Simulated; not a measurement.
# TiTe2, PBE with spin-orbit coupling: a self-consistent calculation at fixed positions

Program: an electronic-structure code (development build), plane waves with its own PAW datasets. The cell is strained, with displaced atoms. It was generated, and needn't be a real material.

## Input

Lengths are in Å, energies in eV and positions fractional. Keys for the starting density, mixing and convergence are left out.

```yaml
crystal:
  lattice:
    - [3.814638, 0.048219, -0.102068]
    - [-1.86556, 3.29788, 0.003383]
    - [-0.176918, -0.095373, 6.857295]
  atoms:
    - { symbol: Ti, position: [0.005071, 0.004892, 0.003468] }
    - { symbol: Te, position: [0.328202, 0.670266, 0.257901] }
    - { symbol: Te, position: [0.659137, 0.316143, 0.766716] }
kpoints:
  mp_grid: { grid: [5, 5, 3], shift: [0.5, 0.5, 0.0] }
magnetization:
  noncollinear: true
  spin_orbit: true
scf:
  occupations: { method: fermi_dirac, width: 0.0808 }
hamiltonian:
  pseudopotentials: { kind: paw_fr }
  xc: pbe
basis:
  ecutwfc: 420
```

## Result

- Free energy: -16467.1360 eV per cell, -5489.0453 eV per atom (its zero depends on the PAW datasets)
- Energy extrapolated to zero smearing: -16467.1214 eV per cell
- Valence electrons: 44
- k-points at the start of the run: 38
- Spin: spinor wavefunctions, with every site's spin moment under 0.01 μB

Electrons near each atom are the smooth valence density's integral over a sphere (radii in Å: Ti 1.40, Te 1.40). The spheres may overlap, only waves up to 11 Å⁻¹ are summed, and the values aren't ionic charges.

| Atom | Electrons |
|---|---|
| Ti 1 | 10.83 |
| Te 2 | 14.13 |
| Te 3 | 14.18 |

Long-wave Fourier components of the smooth valence density, as its integral over the cell times exp(-iG·r), in electrons:

| h k l | d, Å | Re | Im |
|---|---|---|---|
| 0 0 1 | 6.848 | 11.4 | -0.30 |
| 0 0 2 | 3.424 | -12.6 | 2.87 |
| 1 0 0 | 3.340 | -2.53 | -0.66 |
| 0 1 0 | 3.320 | -1.21 | -0.64 |
| 1 -1 0 | 3.271 | -3.35 | 0.02 |
| 1 0 -1 | 3.074 | 23.5 | 1.83 |
| 0 1 -1 | 3.020 | -9.80 | -2.13 |
| 1 -1 -1 | 2.988 | -8.69 | -1.04 |
| 0 1 1 | 2.956 | 23.5 | -0.95 |
| 1 0 1 | 2.934 | -9.05 | 0.22 |
| 1 -1 1 | 2.916 | 22.0 | -1.37 |
| 1 0 -2 | 2.465 | 14.5 | 1.73 |
| 0 1 -2 | 2.417 | 11.7 | 1.23 |
| 1 -1 -2 | 2.403 | 13.4 | 1.39 |

This state isn't known to be the ground state.
